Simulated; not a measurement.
# Ru3Dy, PBE: a self-consistent calculation at fixed positions

Program: an electronic-structure code (development build), plane waves with its own PAW datasets. The cell is a known structure type with other elements put in, at an estimated volume. It was generated, and needn't be a real material.

## Input

Lengths are in Å, energies in eV and positions fractional. Keys for the starting density, mixing and convergence are left out.

```yaml
crystal:
  lattice:
    - [3.862777, 0.0, 0.0]
    - [0.0, 3.862777, 0.0]
    - [0.0, 0.0, 3.862777]
  atoms:
    - { symbol: Ru, position: [0.0, 0.5, 0.5] }
    - { symbol: Ru, position: [0.5, 0.0, 0.5] }
    - { symbol: Ru, position: [0.5, 0.5, 0.0] }
    - { symbol: Dy, position: [0.0, 0.0, 0.0] }
kpoints:
  mp_grid: { grid: [5, 5, 5], shift: [0.0, 0.0, 0.0] }
magnetization:
  spin_polarized: false
scf:
  occupations: { method: gaussian, width: 0.0684 }
  lower_state_search: "off"
hamiltonian:
  pseudopotentials: { kind: paw }
  xc: pbe
basis:
  ecutwfc: 420
```

## Result

- Free energy: -28236.6716 eV per cell, -7059.1679 eV per atom (its zero depends on the PAW datasets)
- Energy extrapolated to zero smearing: -28236.6369 eV per cell
- Valence electrons: 68
- k-points at the start of the run: 10
- Spin: not polarised

Electrons near each atom are the smooth valence density's integral over a sphere (radii in Å: Ru 1.40, Dy 1.40). The spheres may overlap, only waves up to 11 Å⁻¹ are summed, and the values aren't ionic charges.

| Atom | Electrons |
|---|---|
| Ru 1 | 15.43 |
| Ru 2 | 15.43 |
| Ru 3 | 15.43 |
| Dy 4 | 18.66 |

Long-wave Fourier components of the smooth valence density, as its integral over the cell times exp(-iG·r), in electrons:

| h k l | d, Å | Re | Im |
|---|---|---|---|
| 0 0 1 | 3.863 | 3.22 | 0.00 |
| 0 1 0 | 3.863 | 3.22 | 0.00 |
| 1 0 0 | 3.863 | 3.22 | 0.00 |
| 0 1 1 | 2.731 | 2.97 | 0.00 |
| 0 1 -1 | 2.731 | 2.97 | 0.00 |
| 1 0 1 | 2.731 | 2.97 | 0.00 |
| 1 0 -1 | 2.731 | 2.97 | 0.00 |
| 1 1 0 | 2.731 | 2.97 | 0.00 |
| 1 -1 0 | 2.731 | 2.97 | 0.00 |
| 1 1 1 | 2.230 | 30.2 | 0.00 |
| 1 1 -1 | 2.230 | 30.2 | 0.00 |
| 1 -1 1 | 2.230 | 30.2 | 0.00 |
| 1 -1 -1 | 2.230 | 30.2 | 0.00 |
| 0 0 2 | 1.931 | 24.4 | 0.00 |

This state isn't known to be the ground state.
